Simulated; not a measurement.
# Sn2H2Ca2, PBE: a self-consistent calculation at fixed positions

Program: an electronic-structure code (development build), plane waves with its own PAW datasets. The cell is a known structure type with other elements put in, then strained and with its atoms displaced. It was generated, and needn't be a real material.

## Input

Lengths are in Å, energies in eV and positions fractional. Keys for the starting density, mixing and convergence are left out.

```yaml
crystal:
  lattice:
    - [4.323377, 0.002351, -0.001031]
    - [0.002351, 4.319444, 0.000525]
    - [-0.001724, 0.000879, 7.229525]
  atoms:
    - { symbol: Sn, position: [0.291701, 0.280063, 0.719552] }
    - { symbol: Sn, position: [0.716429, 0.749852, 0.244312] }
    - { symbol: H, position: [0.735863, 0.229102, 0.50756] }
    - { symbol: H, position: [0.268901, 0.731113, 0.510593] }
    - { symbol: Ca, position: [0.250659, 0.250516, 0.189337] }
    - { symbol: Ca, position: [0.752467, 0.751456, 0.832558] }
kpoints:
  mp_grid: { grid: [4, 4, 3], shift: [0.0, 0.0, 0.0] }
magnetization:
  spin_polarized: false
scf:
  occupations: { method: fermi_dirac }
  lower_state_search: "off"
hamiltonian:
  pseudopotentials: { kind: paw }
  xc: pbe
basis:
  ecutwfc: 420
```

## Result

- Free energy: -15712.6312 eV per cell, -2618.7719 eV per atom (its zero depends on the PAW datasets)
- Energy extrapolated to zero smearing: -15712.5723 eV per cell
- Valence electrons: 50
- k-points at the start of the run: 26
- Spin: not polarised

Electrons near each atom are the smooth valence density's integral over a sphere (radii in Å: Sn 1.40, H 0.66, Ca 1.40). The spheres may overlap, only waves up to 11 Å⁻¹ are summed, and the values aren't ionic charges.

| Atom | Electrons |
|---|---|
| Sn 1 | 12.18 |
| Sn 2 | 12.26 |
| H 3 | 0.50 |
| H 4 | 0.50 |
| Ca 5 | 8.47 |
| Ca 6 | 8.47 |

Long-wave Fourier components of the smooth valence density, as its integral over the cell times exp(-iG·r), in electrons:

| h k l | d, Å | Re | Im |
|---|---|---|---|
| 0 0 1 | 7.229 | 3.81 | -0.70 |
| 1 0 0 | 4.323 | -5.03 | 0.15 |
| 0 1 0 | 4.319 | -1.93 | 0.21 |
| 1 0 -1 | 3.711 | -6.19 | 3.23 |
| 1 0 1 | 3.710 | 7.30 | 2.57 |
| 0 1 1 | 3.708 | 7.43 | 1.25 |
| 0 1 -1 | 3.708 | -6.75 | 4.63 |
| 0 0 2 | 3.615 | -24.5 | -3.31 |
| 1 1 0 | 3.057 | -25.3 | 2.21 |
| 1 -1 0 | 3.054 | 26.1 | 1.28 |
| 1 1 -1 | 2.816 | 0.17 | -1.84 |
| 1 1 1 | 2.816 | -9.76 | 0.36 |
| 1 -1 -1 | 2.814 | 2.50 | 0.32 |
| 1 -1 1 | 2.813 | 6.81 | -0.36 |

This state isn't known to be the ground state.
